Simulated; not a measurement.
# IDy, r2SCAN: a self-consistent calculation at fixed positions

Program: an electronic-structure code (development build), plane waves with its own PAW datasets. The cell is a known structure type with other elements put in, at an estimated volume. It was generated, and needn't be a real material.

## Input

Lengths are in Å, energies in eV and positions fractional. Keys for the starting density, mixing and convergence are left out.

```yaml
crystal:
  lattice:
    - [0.0, 3.26464772, 3.26464772]
    - [3.26464772, 0.0, 3.26464772]
    - [3.26464772, 3.26464772, 0.0]
  atoms:
    - { symbol: I, position: [0.0, 0.0, 0.0] }
    - { symbol: Dy, position: [0.5, 0.5, 0.5] }
kpoints:
  mp_grid: { grid: [5, 5, 5], shift: [0.0, 0.0, 0.0] }
magnetization:
  spin_polarized: false
scf:
  occupations: { method: fermi_dirac }
  lower_state_search: standard
hamiltonian:
  pseudopotentials: { kind: paw }
  xc: r2scan
basis:
  ecutwfc: 500
```

## Result

- Free energy: -18143.4026 eV per cell, -9071.7013 eV per atom (its zero depends on the PAW datasets)
- Energy extrapolated to zero smearing: -18143.2237 eV per cell
- Valence electrons: 37
- k-points at the start of the run: 63 (the crystal's symmetry wasn't imposed)
- Spin: not polarised

Electrons near each atom are the smooth valence density's integral over a sphere (radii in Å: I 1.40, Dy 1.40). The spheres may overlap, only waves up to 11 Å⁻¹ are summed, and the values aren't ionic charges.

| Atom | Electrons |
|---|---|
| I 1 | 15.18 |
| Dy 2 | 17.84 |

Long-wave Fourier components of the smooth valence density, as its integral over the cell times exp(-iG·r), in electrons:

| h k l | d, Å | Re | Im |
|---|---|---|---|
| 0 0 1 | 3.770 | -2.61 | 0.00 |
| 0 1 0 | 3.770 | -2.61 | 0.00 |
| 1 0 0 | 3.770 | -2.61 | 0.00 |
| 1 1 1 | 3.770 | -2.61 | 0.00 |
| 0 1 1 | 3.265 | 24.2 | 0.00 |
| 1 0 1 | 3.265 | 24.2 | 0.00 |
| 1 1 0 | 3.265 | 24.2 | 0.00 |
| 0 1 -1 | 2.308 | 18.0 | 0.00 |
| 1 0 -1 | 2.308 | 18.1 | 0.00 |
| 1 1 2 | 2.308 | 18.1 | 0.00 |
| 1 2 1 | 2.308 | 18.0 | 0.00 |
| 1 -1 0 | 2.308 | 18.0 | 0.00 |
| 2 1 1 | 2.308 | 18.1 | 0.00 |
| 0 1 2 | 1.969 | -2.34 | 0.00 |

This state isn't known to be the ground state.
